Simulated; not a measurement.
# O3Ta3N3, r2SCAN: a self-consistent calculation at fixed positions

Program: an electronic-structure code (development build), plane waves with its own PAW datasets. The cell is strained, with displaced atoms. It was generated, and needn't be a real material.

## Input

Lengths are in Å, energies in eV and positions fractional. Keys for the starting density, mixing and convergence are left out.

```yaml
crystal:
  lattice:
    - [7.463876, 0.015243, -0.011191]
    - [-3.718737, 6.37797, -0.013235]
    - [-0.006185, -0.012017, 4.135111]
  atoms:
    - { symbol: O, position: [0.000184, 0.995402, 0.524978] }
    - { symbol: Ta, position: [0.991296, 0.984974, 0.989651] }
    - { symbol: O, position: [0.335856, 0.677533, 0.504906] }
    - { symbol: O, position: [0.667777, 0.344434, 0.456837] }
    - { symbol: Ta, position: [0.333194, 0.675482, 0.00015] }
    - { symbol: Ta, position: [0.671695, 0.337714, 0.020751] }
    - { symbol: "N", position: [0.510485, 0.000947, 0.015185] }
    - { symbol: "N", position: [0.499367, 0.509475, 0.99563] }
    - { symbol: "N", position: [0.99027, 0.499973, 0.034224] }
kpoints:
  mp_grid: { grid: [3, 3, 4], shift: [0.0, 0.5, 0.0] }
magnetization:
  spin_polarized: false
scf:
  occupations: { method: fermi_dirac, width: 0.0199 }
  lower_state_search: "off"
hamiltonian:
  pseudopotentials: { kind: paw }
  xc: r2scan
basis:
  ecutwfc: 500
```

## Result

- Free energy: -32688.2504 eV per cell, -3632.0278 eV per atom (its zero depends on the PAW datasets)
- Energy extrapolated to zero smearing: -32688.2426 eV per cell
- Valence electrons: 72
- k-points at the start of the run: 19
- Spin: not polarised

Electrons near each atom are the smooth valence density's integral over a sphere (radii in Å: O 0.95, Ta 1.40, N 1.02). The spheres may overlap, only waves up to 11 Å⁻¹ are summed, and the values aren't ionic charges.

| Atom | Electrons |
|---|---|
| O 1 | 5.66 |
| Ta 2 | 10.72 |
| O 3 | 5.63 |
| O 4 | 5.72 |
| Ta 5 | 11.06 |
| Ta 6 | 11.42 |
| N 7 | 4.65 |
| N 8 | 4.58 |
| N 9 | 4.64 |

Long-wave Fourier components of the smooth valence density, as its integral over the cell times exp(-iG·r), in electrons:

| h k l | d, Å | Re | Im |
|---|---|---|---|
| 1 0 0 | 6.455 | -4.65 | 1.38 |
| 1 -1 0 | 6.433 | -5.40 | -0.90 |
| 0 1 0 | 6.386 | -4.66 | 2.27 |
| 0 0 1 | 4.135 | 22.0 | -2.11 |
| 2 -1 0 | 3.732 | 34.5 | -0.72 |
| 1 1 0 | 3.704 | 34.2 | -0.61 |
| 1 -2 0 | 3.691 | 34.1 | 0.95 |
| 1 0 -1 | 3.491 | -5.84 | -0.75 |
| 0 1 -1 | 3.480 | -1.39 | -2.24 |
| 1 -1 1 | 3.479 | -6.32 | 3.64 |
| 1 -1 -1 | 3.478 | -1.95 | -3.58 |
| 1 0 1 | 3.473 | -1.40 | 2.92 |
| 0 1 1 | 3.462 | -5.74 | 3.50 |
| 2 0 0 | 3.228 | 10.5 | 1.07 |

This state isn't known to be the ground state.
